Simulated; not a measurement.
# VBaO3, a composed functional: a self-consistent calculation at fixed positions

Program: an electronic-structure code (development build), plane waves with its own PAW datasets. The cell is a known structure type with other elements put in, at an estimated volume. It was generated, and needn't be a real material.

## Input

Lengths are in Å, energies in eV and positions fractional. Keys for the starting density, mixing and convergence are left out.

```yaml
crystal:
  lattice:
    - [3.916905, 0.0, 0.0]
    - [0.0, 3.916905, 0.0]
    - [0.0, 0.0, 3.916905]
  atoms:
    - { symbol: V, position: [0.0, 0.0, 0.0] }
    - { symbol: Ba, position: [0.5, 0.5, 0.5] }
    - { symbol: O, position: [0.5, 0.0, 0.0] }
    - { symbol: O, position: [0.0, 0.5, 0.0] }
    - { symbol: O, position: [0.0, 0.0, 0.5] }
kpoints:
  mp_grid: { grid: [5, 5, 5], shift: [0.5, 0.5, 0.5] }
magnetization:
  spin_polarized: false
scf:
  occupations: { method: fermi_dirac }
  lower_state_search: "off"
hamiltonian:
  pseudopotentials: { kind: paw }
  xc: { exchange: r2scan, correlation: pbe }
basis:
  ecutwfc: 500
```

## Result

- Free energy: -10593.6187 eV per cell, -2118.7237 eV per atom (its zero depends on the PAW datasets)
- Energy extrapolated to zero smearing: -10593.6051 eV per cell
- Valence electrons: 41
- k-points at the start of the run: 10
- Spin: not polarised

Electrons near each atom are the smooth valence density's integral over a sphere (radii in Å: V 1.40, Ba 1.40, O 0.95). The spheres may overlap, only waves up to 11 Å⁻¹ are summed, and the values aren't ionic charges.

| Atom | Electrons |
|---|---|
| V 1 | 13.11 |
| Ba 2 | 7.48 |
| O 3 | 5.76 |
| O 4 | 5.76 |
| O 5 | 5.76 |

Long-wave Fourier components of the smooth valence density, as its integral over the cell times exp(-iG·r), in electrons:

| h k l | d, Å | Re | Im |
|---|---|---|---|
| 0 0 1 | 3.917 | 9.55 | 0.00 |
| 0 1 0 | 3.917 | 9.55 | 0.00 |
| 1 0 0 | 3.917 | 9.55 | 0.00 |
| 0 1 1 | 2.770 | 6.31 | 0.00 |
| 0 1 -1 | 2.770 | 6.31 | 0.00 |
| 1 0 1 | 2.770 | 6.31 | 0.00 |
| 1 0 -1 | 2.770 | 6.31 | 0.00 |
| 1 1 0 | 2.770 | 6.31 | 0.00 |
| 1 -1 0 | 2.770 | 6.31 | 0.00 |
| 1 1 1 | 2.261 | -5.90 | 0.00 |
| 1 1 -1 | 2.261 | -5.90 | 0.00 |
| 1 -1 1 | 2.261 | -5.90 | 0.00 |
| 1 -1 -1 | 2.261 | -5.90 | 0.00 |
| 0 0 2 | 1.958 | 15.1 | 0.00 |

This state isn't known to be the ground state.
